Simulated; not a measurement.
# Se2CrK, LC-ωPBE: a self-consistent calculation at fixed positions

Program: an electronic-structure code (development build), plane waves with its own PAW datasets. The cell is strained, with displaced atoms. It was generated, and needn't be a real material.

## Input

Lengths are in Å, energies in eV and positions fractional. Keys for the starting density, mixing and convergence are left out.

```yaml
crystal:
  lattice:
    - [0.003268, 3.87891, -0.000158]
    - [3.334736, -1.936624, -0.004144]
    - [-1.099409, 1.938821, -7.512007]
  atoms:
    - { symbol: Se, position: [0.761152, 0.719859, 0.17677], spin: 0.0 }
    - { symbol: Se, position: [0.227727, 0.262618, 0.818113], spin: 0.0 }
    - { symbol: Cr, position: [0.49829, 0.975773, 0.993677], spin: 3.0 }
    - { symbol: K, position: [0.000679, 0.473604, 0.499707], spin: 0.0 }
kpoints:
  mp_grid: { grid: [5, 5, 3], shift: [0, 0, 0] }
magnetization:
  spin_polarized: true
scf:
  occupations: { method: fermi_dirac }
hamiltonian:
  pseudopotentials: { kind: paw }
  xc: lc_wpbe
basis:
  ecutwfc: 420
```

## Result

- Free energy: -15861.2159 eV per cell, -3965.3040 eV per atom (its zero depends on the PAW datasets)
- Energy extrapolated to zero smearing: -15861.2159 eV per cell
- Valence electrons: 55
- k-points at the start of the run: 38
- Spin: collinear
- Total spin moment of the cell: about 3.0 μB

Electrons near each atom are the smooth valence density's integral over a sphere (radii in Å: Se 1.40, Cr 1.40, K 1.40). The spheres may overlap, only waves up to 11 Å⁻¹ are summed, and the values aren't ionic charges. The spin moments are the program's own, from other spheres that don't overlap.

| Atom | Electrons | Spin moment, μB |
|---|---|---|
| Se 1 | 15.14 | -0.14 |
| Se 2 | 15.17 | -0.14 |
| Cr 3 | 12.99 | 3.07 |
| K 4 | 7.83 | -0.01 |

Long-wave Fourier components of the smooth valence density, as its integral over the cell times exp(-iG·r), in electrons:

| h k l | d, Å | Re | Im |
|---|---|---|---|
| 0 0 1 | 7.513 | 17.9 | 0.70 |
| 0 0 2 | 3.757 | 0.63 | 0.34 |
| 1 0 0 | 3.319 | -1.92 | -0.05 |
| 1 -1 1 | 3.314 | 0.35 | 0.06 |
| 0 1 0 | 3.302 | 1.20 | 0.40 |
| 1 0 1 | 3.218 | 6.54 | 0.63 |
| 1 -1 0 | 3.213 | 7.38 | 1.83 |
| 0 1 -1 | 3.197 | -6.87 | 1.12 |
| 1 0 -1 | 2.881 | -32.0 | -0.05 |
| 1 -1 2 | 2.879 | -30.7 | 1.16 |
| 0 1 1 | 2.874 | 31.4 | 3.80 |
| 1 0 2 | 2.694 | 10.2 | 0.18 |
| 1 -1 -1 | 2.691 | 8.74 | 0.32 |
| 0 1 -2 | 2.678 | -9.67 | -0.41 |

This state isn't known to be the ground state.
